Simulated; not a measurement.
# K2Li2S2O8, PBE: a self-consistent calculation at fixed positions

Program: an electronic-structure code (development build), plane waves with its own PAW datasets. The cell is disordered. It was generated, and needn't be a real material.

## Input

Lengths are in Å, energies in eV and positions fractional. Keys for the starting density, mixing and convergence are left out.

```yaml
crystal:
  lattice:
    - [6.849062, -0.609578, -0.253888]
    - [-0.779946, 5.755107, -1.167932]
    - [-0.429771, 0.246732, 5.427351]
  atoms:
    - { symbol: K, position: [0.424289, 0.563649, 0.916438] }
    - { symbol: K, position: [0.650569, 0.194915, 0.368798] }
    - { symbol: Li, position: [0.872925, 0.828194, 0.10381] }
    - { symbol: Li, position: [0.190392, 0.187256, 0.205778] }
    - { symbol: S, position: [0.965341, 0.441121, 0.821232] }
    - { symbol: S, position: [0.194122, 0.746265, 0.316071] }
    - { symbol: O, position: [0.12205, 0.803718, 0.873503] }
    - { symbol: O, position: [0.05624, 0.428626, 0.459767] }
    - { symbol: O, position: [0.123536, 0.166967, 0.781102] }
    - { symbol: O, position: [0.297032, 0.069212, 0.571434] }
    - { symbol: O, position: [0.664596, 0.986563, 0.840677] }
    - { symbol: O, position: [0.925165, 0.903964, 0.680723] }
    - { symbol: O, position: [0.897581, 0.642587, 0.438044] }
    - { symbol: O, position: [0.677095, 0.702089, 0.581673] }
kpoints:
  mp_grid: { grid: [3, 3, 4], shift: [0.0, 0.0, 0.0] }
magnetization:
  spin_polarized: false
scf:
  occupations: { method: fermi_dirac }
  lower_state_search: "off"
hamiltonian:
  pseudopotentials: { kind: paw }
  xc: pbe
basis:
  ecutwfc: 420
```

## Result

- Free energy: -9804.8160 eV per cell, -700.3440 eV per atom (its zero depends on the PAW datasets)
- Energy extrapolated to zero smearing: -9804.6737 eV per cell
- Valence electrons: 84
- k-points at the start of the run: 19
- Spin: not polarised

Electrons near each atom are the smooth valence density's integral over a sphere (radii in Å: K 1.40, Li 1.40, S 1.32, O 0.95). The spheres may overlap, only waves up to 11 Å⁻¹ are summed, and the values aren't ionic charges.

| Atom | Electrons |
|---|---|
| K 1 | 7.87 |
| K 2 | 7.85 |
| Li 3 | 2.64 |
| Li 4 | 2.54 |
| S 5 | 4.98 |
| S 6 | 5.00 |
| O 7 | 5.35 |
| O 8 | 5.38 |
| O 9 | 5.36 |
| O 10 | 5.34 |
| O 11 | 5.31 |
| O 12 | 5.26 |
| O 13 | 5.35 |
| O 14 | 5.31 |

Long-wave Fourier components of the smooth valence density, as the integral over the cell of the density times exp(-iG·r), in electrons:

| h k l | d, Å | Re | Im |
|---|---|---|---|
| 1 0 0 | 6.647 | 13.7 | -0.82 |
| 0 1 0 | 5.706 | 3.06 | 7.75 |
| 0 0 1 | 5.330 | -10.4 | 15.1 |
| 1 -1 0 | 4.928 | 1.62 | -3.10 |
| 1 0 -1 | 4.511 | -5.94 | -9.98 |
| 0 1 -1 | 4.280 | 4.35 | -3.50 |
| 1 1 0 | 3.907 | -6.32 | 4.69 |
| 1 0 1 | 3.877 | -3.60 | -2.38 |
| 1 -1 1 | 3.682 | -1.89 | 21.9 |
| 0 1 1 | 3.599 | -3.52 | 9.29 |
| 1 -1 -1 | 3.558 | 9.47 | -2.22 |
| 1 1 -1 | 3.520 | 9.46 | 5.14 |
| 2 0 0 | 3.324 | -0.89 | -10.2 |
| 2 -1 0 | 3.212 | -3.95 | -8.85 |

This state isn't known to be the ground state.
